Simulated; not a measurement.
# Al8O24La8, PBE +U: a self-consistent calculation at fixed positions

Program: an electronic-structure code (development build), plane waves with its own PAW datasets. The cell is a crystal's, with a point defect. It was generated, and needn't be a real material.

## Input

Lengths are in Å, energies in eV and positions fractional. Keys for the starting density, mixing and convergence are left out.

```yaml
crystal:
  lattice:
    - [7.68916537, 0.0, 0.0]
    - [0.0, 7.68916537, 0.0]
    - [0.0, 0.0, 7.68916537]
  atoms:
    - { symbol: Al, position: [0.0, 0.0, 0.0] }
    - { symbol: Al, position: [0.0, 0.0, 0.5] }
    - { symbol: Al, position: [0.0, 0.5, 0.0] }
    - { symbol: Al, position: [0.0, 0.5, 0.5] }
    - { symbol: Al, position: [0.5, 0.0, 0.0] }
    - { symbol: Al, position: [0.5, 0.0, 0.5] }
    - { symbol: Al, position: [0.5, 0.5, 0.009067388] }
    - { symbol: Al, position: [0.5, 0.5, 0.490932612] }
    - { symbol: O, position: [0.25, 0.0, 0.0] }
    - { symbol: O, position: [0.25, 0.0, 0.5] }
    - { symbol: O, position: [0.25, 0.5, 0.0] }
    - { symbol: O, position: [0.25, 0.5, 0.5] }
    - { symbol: O, position: [0.75, 0.0, 0.0] }
    - { symbol: O, position: [0.75, 0.0, 0.5] }
    - { symbol: O, position: [0.75, 0.5, 0.0] }
    - { symbol: O, position: [0.75, 0.5, 0.5] }
    - { symbol: O, position: [0.0, 0.25, 0.0] }
    - { symbol: O, position: [0.0, 0.25, 0.5] }
    - { symbol: O, position: [0.0, 0.75, 0.0] }
    - { symbol: O, position: [0.0, 0.75, 0.5] }
    - { symbol: O, position: [0.5, 0.25, 0.0] }
    - { symbol: O, position: [0.5, 0.25, 0.5] }
    - { symbol: O, position: [0.5, 0.75, 0.0] }
    - { symbol: O, position: [0.5, 0.75, 0.5] }
    - { symbol: O, position: [0.0, 0.0, 0.25] }
    - { symbol: O, position: [0.0, 0.0, 0.75] }
    - { symbol: O, position: [0.0, 0.5, 0.25] }
    - { symbol: O, position: [0.0, 0.5, 0.75] }
    - { symbol: O, position: [0.5, 0.0, 0.25] }
    - { symbol: O, position: [0.5, 0.0, 0.75] }
    - { symbol: O, position: [0.5, 0.5, 0.25] }
    - { symbol: O, position: [0.5, 0.5, 0.75], spin: 1.0 }
    - { symbol: La, position: [0.25, 0.25, 0.25] }
    - { symbol: La, position: [0.25, 0.25, 0.75] }
    - { symbol: La, position: [0.25, 0.75, 0.25] }
    - { symbol: La, position: [0.25, 0.75, 0.75] }
    - { symbol: La, position: [0.75, 0.25, 0.25] }
    - { symbol: La, position: [0.75, 0.25, 0.75] }
    - { symbol: La, position: [0.75, 0.75, 0.25] }
    - { symbol: La, position: [0.75, 0.75, 0.75] }
kpoints:
  mp_grid: { grid: [3, 3, 3], shift: [0.0, 0.0, 0.0] }
magnetization:
  spin_polarized: true
scf:
  occupations: { method: fermi_dirac, width: 0.0358 }
hamiltonian:
  pseudopotentials: { kind: paw }
  xc: pbe
  hubbard:
    projectors: all-electron-ortho-atomic
    sites: [{ species: O, l: p, u_eff: 5.47 }]
basis:
  ecutwfc: 420
total_charge: 1
```

## Result

- Free energy: -67949.1871 eV per cell, -1698.7297 eV per atom (its zero depends on the PAW datasets)
- Energy extrapolated to zero smearing: -67949.1760 eV per cell
- Valence electrons: 255
- k-points at the start of the run: 14 (the crystal's symmetry wasn't imposed)
- Spin: collinear

Electrons near each atom are the smooth valence density's integral over a sphere (radii in Å: Al 1.40, O 0.95, La 1.40). The spheres may overlap, only waves up to 11 Å⁻¹ are summed, and the values aren't ionic charges. The spin moments are the program's own, from other spheres that don't overlap.

| Atom | Electrons | Spin moment, μB |
|---|---|---|
| Al 1 | 3.66 | 0.00 |
| Al 2 | 3.66 | 0.00 |
| Al 3 | 3.66 | 0.00 |
| Al 4 | 3.66 | 0.00 |
| Al 5 | 3.66 | 0.00 |
| Al 6 | 3.66 | 0.00 |
| Al 7 | 3.69 | 0.00 |
| Al 8 | 3.69 | 0.00 |
| O 9 | 5.84 | 0.01 |
| O 10 | 5.84 | 0.01 |
| O 11 | 5.84 | 0.00 |
| O 12 | 5.84 | 0.00 |
| O 13 | 5.84 | 0.01 |
| O 14 | 5.84 | 0.01 |
| O 15 | 5.84 | 0.00 |
| O 16 | 5.84 | 0.00 |
| O 17 | 5.84 | 0.02 |
| O 18 | 5.84 | 0.02 |
| O 19 | 5.84 | 0.02 |
| O 20 | 5.84 | 0.02 |
| O 21 | 5.83 | 0.07 |
| O 22 | 5.83 | 0.07 |
| O 23 | 5.83 | 0.07 |
| O 24 | 5.83 | 0.07 |
| O 25 | 5.83 | 0.02 |
| O 26 | 5.83 | 0.03 |
| O 27 | 5.84 | 0.01 |
| O 28 | 5.84 | 0.02 |
| O 29 | 5.83 | 0.05 |
| O 30 | 5.84 | 0.02 |
| O 31 | 5.89 | 0.01 |
| O 32 | 5.68 | 0.45 |
| La 33 | 8.02 | 0.00 |
| La 34 | 8.02 | -0.01 |
| La 35 | 8.02 | 0.00 |
| La 36 | 8.02 | -0.01 |
| La 37 | 8.02 | 0.00 |
| La 38 | 8.02 | -0.01 |
| La 39 | 8.02 | 0.00 |
| La 40 | 8.02 | -0.01 |

Long-wave Fourier components of the smooth valence density, as its integral over the cell times exp(-iG·r), in electrons:

| h k l | d, Å | Re | Im |
|---|---|---|---|
| 0 0 1 | 7.689 | 0.00 | -0.34 |
| 0 1 0 | 7.689 | 0.10 | 0.00 |
| 1 0 0 | 7.689 | 0.19 | 0.00 |
| 0 1 1 | 5.437 | 0.00 | 0.32 |
| 0 1 -1 | 5.437 | 0.00 | -0.32 |
| 1 0 1 | 5.437 | 0.00 | 0.30 |
| 1 0 -1 | 5.437 | 0.00 | -0.30 |
| 1 1 0 | 5.437 | -0.14 | 0.00 |
| 1 -1 0 | 5.437 | -0.14 | 0.00 |
| 1 1 1 | 4.439 | 0.00 | -0.31 |
| 1 1 -1 | 4.439 | 0.00 | 0.31 |
| 1 -1 1 | 4.439 | 0.00 | -0.31 |
| 1 -1 -1 | 4.439 | 0.00 | 0.31 |
| 0 0 2 | 3.845 | 4.56 | 0.00 |

This state isn't known to be the ground state.
